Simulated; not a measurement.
# Cu2Bi2Ho2, PBE: a self-consistent calculation at fixed positions

Program: an electronic-structure code (development build), plane waves with its own PAW datasets. The cell is a known structure type with other elements put in, then strained and with its atoms displaced. It was generated, and needn't be a real material.

## Input

Lengths are in Å, energies in eV and positions fractional. Keys for the starting density, mixing and convergence are left out.

```yaml
crystal:
  lattice:
    - [4.343969, 0.020606, 0.026244]
    - [-2.15414, 3.749827, -0.023106]
    - [0.052411, -0.023021, 8.695458]
  atoms:
    - { symbol: Cu, position: [0.356917, 0.673531, 0.765489] }
    - { symbol: Cu, position: [0.710688, 0.391185, 0.248065] }
    - { symbol: Bi, position: [0.298684, 0.642969, 0.257434] }
    - { symbol: Bi, position: [0.63065, 0.353581, 0.751511] }
    - { symbol: Ho, position: [0.979803, 0.975872, 0.993002] }
    - { symbol: Ho, position: [0.991835, 0.979775, 0.495555] }
kpoints:
  mp_grid: { grid: [5, 5, 2], shift: [0.0, 0.0, 0.0] }
magnetization:
  spin_polarized: false
scf:
  occupations: { method: fermi_dirac }
  lower_state_search: "off"
hamiltonian:
  pseudopotentials: { kind: paw }
  xc: pbe
basis:
  ecutwfc: 420
```

## Result

- Free energy: -60678.6259 eV per cell, -10113.1043 eV per atom (its zero depends on the PAW datasets)
- Energy extrapolated to zero smearing: -60677.9011 eV per cell
- Valence electrons: 110
- k-points at the start of the run: 26
- Spin: not polarised

Electrons near each atom are the smooth valence density's integral over a sphere (radii in Å: Cu 1.40, Bi 1.40, Ho 1.40). The spheres may overlap, only waves up to 11 Å⁻¹ are summed, and the values aren't ionic charges.

| Atom | Electrons |
|---|---|
| Cu 1 | 18.89 |
| Cu 2 | 18.90 |
| Bi 3 | 13.23 |
| Bi 4 | 13.24 |
| Ho 5 | 18.93 |
| Ho 6 | 18.90 |

Long-wave Fourier components of the smooth valence density, as its integral over the cell times exp(-iG·r), in electrons:

| h k l | d, Å | Re | Im |
|---|---|---|---|
| 0 0 1 | 8.695 | 1.49 | 0.24 |
| 0 0 2 | 4.347 | -21.4 | 6.44 |
| 1 0 0 | 3.777 | 7.45 | 3.58 |
| 0 1 0 | 3.760 | -1.06 | 8.27 |
| 1 -1 0 | 3.746 | 10.6 | -2.97 |
| 1 0 1 | 3.474 | 10.6 | -8.49 |
| 0 1 -1 | 3.458 | 8.36 | -4.08 |
| 1 -1 1 | 3.457 | -12.0 | 5.62 |
| 1 0 -1 | 3.454 | -12.6 | 9.65 |
| 0 1 1 | 3.444 | -9.75 | 6.42 |
| 1 -1 -1 | 3.424 | 11.1 | -2.53 |
| 0 0 3 | 2.898 | -3.88 | 1.17 |
| 1 0 2 | 2.862 | 48.6 | 1.02 |
| 1 -1 2 | 2.856 | 40.1 | 0.50 |

This state isn't known to be the ground state.
